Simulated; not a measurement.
# Sm4As4Te4, a composed functional: a self-consistent calculation at fixed positions

Program: an electronic-structure code (development build), plane waves with its own PAW datasets. The cell matches entry 4321151 of the Crystallography Open Database, at 0.993 times its volume per atom.

## Input

Lengths are in Å, energies in eV and positions fractional. Keys for the starting density, mixing and convergence are left out.

```yaml
crystal:
  lattice:
    - [7.600395, 0.0, 0.0]
    - [0.0, 4.072666, 0.0]
    - [0.0, 0.0, 9.967911]
  atoms:
    - { symbol: Sm, position: [0.22726, 0.25, 0.34182] }
    - { symbol: Sm, position: [0.27274, 0.75, 0.84182] }
    - { symbol: Sm, position: [0.72726, 0.25, 0.15818] }
    - { symbol: Sm, position: [0.77274, 0.75, 0.65818] }
    - { symbol: As, position: [0.09371, 0.25, 0.03897] }
    - { symbol: As, position: [0.40629, 0.75, 0.53897] }
    - { symbol: As, position: [0.59371, 0.25, 0.46103] }
    - { symbol: As, position: [0.90629, 0.75, 0.96103] }
    - { symbol: Te, position: [0.08757, 0.25, 0.6491] }
    - { symbol: Te, position: [0.41243, 0.75, 0.1491] }
    - { symbol: Te, position: [0.58757, 0.25, 0.8509] }
    - { symbol: Te, position: [0.91243, 0.75, 0.3509] }
kpoints:
  mp_grid: { grid: [3, 5, 2], shift: [0.0, 0.0, 0.5] }
magnetization:
  spin_polarized: false
scf:
  occupations: { method: gaussian, width: 0.0318 }
  lower_state_search: "off"
hamiltonian:
  pseudopotentials: { kind: paw }
  xc:
    exchange: { pbe: { weight: 1.0, kappa: 0.87, mu: 0.1259 } }
    correlation: pbesol
basis:
  ecutwfc: 420
```

## Result

- Free energy: -79463.3830 eV per cell, -6621.9486 eV per atom (its zero depends on the PAW datasets)
- Energy extrapolated to zero smearing: -79463.3125 eV per cell
- Valence electrons: 188
- k-points at the start of the run: 6
- Spin: not polarised

Electrons near each atom are the smooth valence density's integral over a sphere (radii in Å: Sm 1.40, As 1.40, Te 1.40). The spheres may overlap, only waves up to 11 Å⁻¹ are summed, and the values aren't ionic charges.

| Atom | Electrons |
|---|---|
| Sm 1 | 13.71 |
| Sm 2 | 13.71 |
| Sm 3 | 13.71 |
| Sm 4 | 13.71 |
| As 5 | 13.99 |
| As 6 | 13.99 |
| As 7 | 13.99 |
| As 8 | 13.99 |
| Te 9 | 14.19 |
| Te 10 | 14.19 |
| Te 11 | 14.19 |
| Te 12 | 14.19 |

Long-wave Fourier components of the smooth valence density, as its integral over the cell times exp(-iG·r), in electrons:

| h k l | d, Å | Re | Im |
|---|---|---|---|
| 1 0 1 | 6.044 | 11.2 | 0.00 |
| 1 0 -1 | 6.044 | 11.2 | 0.00 |
| 0 0 2 | 4.984 | 9.47 | 0.00 |
| 1 0 2 | 4.168 | 4.41 | 0.00 |
| 1 0 -2 | 4.168 | -4.41 | 0.00 |
| 2 0 0 | 3.800 | -2.37 | 0.00 |
| 0 1 1 | 3.770 | -10.1 | 0.00 |
| 0 1 -1 | 3.770 | 10.1 | 0.00 |
| 2 0 1 | 3.551 | 11.6 | 0.00 |
| 2 0 -1 | 3.551 | -11.6 | 0.00 |
| 1 1 1 | 3.377 | 10.2 | 0.00 |
| 1 1 -1 | 3.377 | 10.2 | 0.00 |
| 1 -1 1 | 3.377 | -10.2 | 0.00 |
| 1 -1 -1 | 3.377 | -10.2 | 0.00 |

This state isn't known to be the ground state.
